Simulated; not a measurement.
# Si2Ag2Sr, r2SCAN0: a self-consistent calculation at fixed positions

Program: an electronic-structure code (development build), plane waves with its own PAW datasets. The cell matches entry 7209362 of the Crystallography Open Database, at 0.988 times its volume per atom.

## Input

Lengths are in Å, energies in eV and positions fractional. Keys for the starting density, mixing and convergence are left out.

```yaml
crystal:
  lattice:
    - [0.0, 4.362855, 0.0]
    - [4.362855, 0.0, 0.0]
    - [2.181428, 2.181428, -5.219489]
  atoms:
    - { symbol: Si, position: [0.389, 0.389, 0.222] }
    - { symbol: Si, position: [0.611, 0.611, 0.778] }
    - { symbol: Ag, position: [0.75, 0.25, 0.5] }
    - { symbol: Ag, position: [0.25, 0.75, 0.5] }
    - { symbol: Sr, position: [0.0, 0.0, 0.0] }
kpoints:
  mp_grid: { grid: [3, 3, 2], shift: [0, 0, 0] }
magnetization:
  spin_polarized: false
scf:
  occupations: { method: gaussian, width: 0.0119 }
hamiltonian:
  pseudopotentials: { kind: paw }
  xc: r2scan0
basis:
  ecutwfc: 500
```

## Result

The hybrid ran on the mesh above. Its free energy and density were then corrected to a 5×5×4 mesh, by adding the change that an r2SCAN run showed between the two meshes.

- Free energy: -20040.7668 eV per cell, -4008.1534 eV per atom (its zero depends on the PAW datasets)
- Valence electrons: 56
- k-points at the start of the run: 8
- Spin: not polarised

Electrons near each atom are the smooth valence density's integral over a sphere (radii in Å: Si 1.40, Ag 1.40, Sr 1.40). The spheres may overlap, only waves up to 11 Å⁻¹ are summed, and the values aren't ionic charges.

| Atom | Electrons |
|---|---|
| Si 1 | 3.41 |
| Si 2 | 3.41 |
| Ag 3 | 18.24 |
| Ag 4 | 18.24 |
| Sr 5 | 8.06 |

Long-wave Fourier components of the smooth valence density, as its integral over the cell times exp(-iG·r), in electrons:

| h k l | d, Å | Re | Im |
|---|---|---|---|
| 0 0 1 | 5.220 | -24.5 | 0.00 |
| 0 1 0 | 4.025 | 3.10 | 0.00 |
| 0 1 1 | 4.025 | 3.09 | 0.00 |
| 1 0 0 | 4.025 | 3.10 | 0.00 |
| 1 0 1 | 4.025 | 3.09 | 0.00 |
| 1 1 1 | 3.085 | -18.8 | 0.00 |
| 1 -1 0 | 3.085 | -18.8 | 0.00 |
| 0 1 2 | 2.720 | 4.76 | 0.00 |
| 1 0 2 | 2.720 | 4.76 | 0.00 |
| 0 1 -1 | 2.720 | 4.76 | 0.00 |
| 1 0 -1 | 2.720 | 4.76 | 0.00 |
| 1 1 2 | 2.656 | 27.1 | 0.00 |
| 1 1 0 | 2.656 | 27.1 | 0.00 |
| 1 -1 1 | 2.656 | 27.1 | 0.00 |

This state isn't known to be the ground state.
